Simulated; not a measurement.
# MnZrF6, PBE: a self-consistent calculation at fixed positions

Program: an electronic-structure code (development build), plane waves with its own PAW datasets. The cell is a known structure type with other elements put in, then strained and with its atoms displaced. It was generated, and needn't be a real material.

## Input

Lengths are in Å, energies in eV and positions fractional. Keys for the starting density, mixing and convergence are left out.

```yaml
crystal:
  lattice:
    - [5.471664, -0.039727, -0.000143]
    - [-2.770237, 4.718272, 0.002726]
    - [0.022809, -3.129537, 4.864715]
  atoms:
    - { symbol: Mn, position: [0.499601, 0.989507, 0.497866] }
    - { symbol: Zr, position: [0.00587, 0.02447, 0.020102] }
    - { symbol: F, position: [0.346078, 0.476195, 0.245063] }
    - { symbol: F, position: [0.78072, 0.114943, 0.244193] }
    - { symbol: F, position: [0.136151, 0.894606, 0.253687] }
    - { symbol: F, position: [0.660104, 0.518165, 0.759956] }
    - { symbol: F, position: [0.235306, 0.870009, 0.719569] }
    - { symbol: F, position: [0.849377, 0.083668, 0.747011] }
kpoints:
  mp_grid: { grid: [4, 5, 4], shift: [0.0, 0.0, 0.5] }
magnetization:
  spin_polarized: false
scf:
  occupations: { method: fermi_dirac }
  lower_state_search: "off"
hamiltonian:
  pseudopotentials: { kind: paw }
  xc: pbe
basis:
  ecutwfc: 420
```

## Result

- Free energy: -12938.4092 eV per cell, -1617.3012 eV per atom (its zero depends on the PAW datasets)
- Energy extrapolated to zero smearing: -12938.2750 eV per cell
- Valence electrons: 69
- k-points at the start of the run: 40
- Spin: not polarised

Electrons near each atom are the smooth valence density's integral over a sphere (radii in Å: Mn 1.40, Zr 1.40, F 0.96). The spheres may overlap, only waves up to 11 Å⁻¹ are summed, and the values aren't ionic charges.

| Atom | Electrons |
|---|---|
| Mn 1 | 14.22 |
| Zr 2 | 10.65 |
| F 3 | 6.77 |
| F 4 | 6.78 |
| F 5 | 6.71 |
| F 6 | 6.71 |
| F 7 | 6.70 |
| F 8 | 6.72 |

Long-wave Fourier components of the smooth valence density, as its integral over the cell times exp(-iG·r), in electrons:

| h k l | d, Å | Re | Im |
|---|---|---|---|
| 0 0 1 | 4.867 | -4.87 | -1.23 |
| 1 -1 0 | 4.525 | -2.33 | 2.02 |
| 1 0 0 | 4.473 | -1.51 | 0.06 |
| 0 1 -1 | 4.471 | -2.34 | -1.87 |
| 1 -1 1 | 3.985 | 27.0 | -0.69 |
| 0 1 0 | 3.953 | 25.7 | 0.59 |
| 1 0 -1 | 3.950 | 26.3 | 3.02 |
| 1 -1 -1 | 2.897 | 10.4 | 2.30 |
| 1 0 1 | 2.883 | 8.22 | -0.14 |
| 0 1 -2 | 2.881 | 9.05 | 2.43 |
| 2 -1 0 | 2.736 | 1.07 | 0.90 |
| 1 -2 1 | 2.735 | 1.43 | 0.88 |
| 1 1 -1 | 2.701 | 1.84 | 1.22 |
| 1 -1 2 | 2.488 | -6.15 | 0.65 |

This state isn't known to be the ground state.
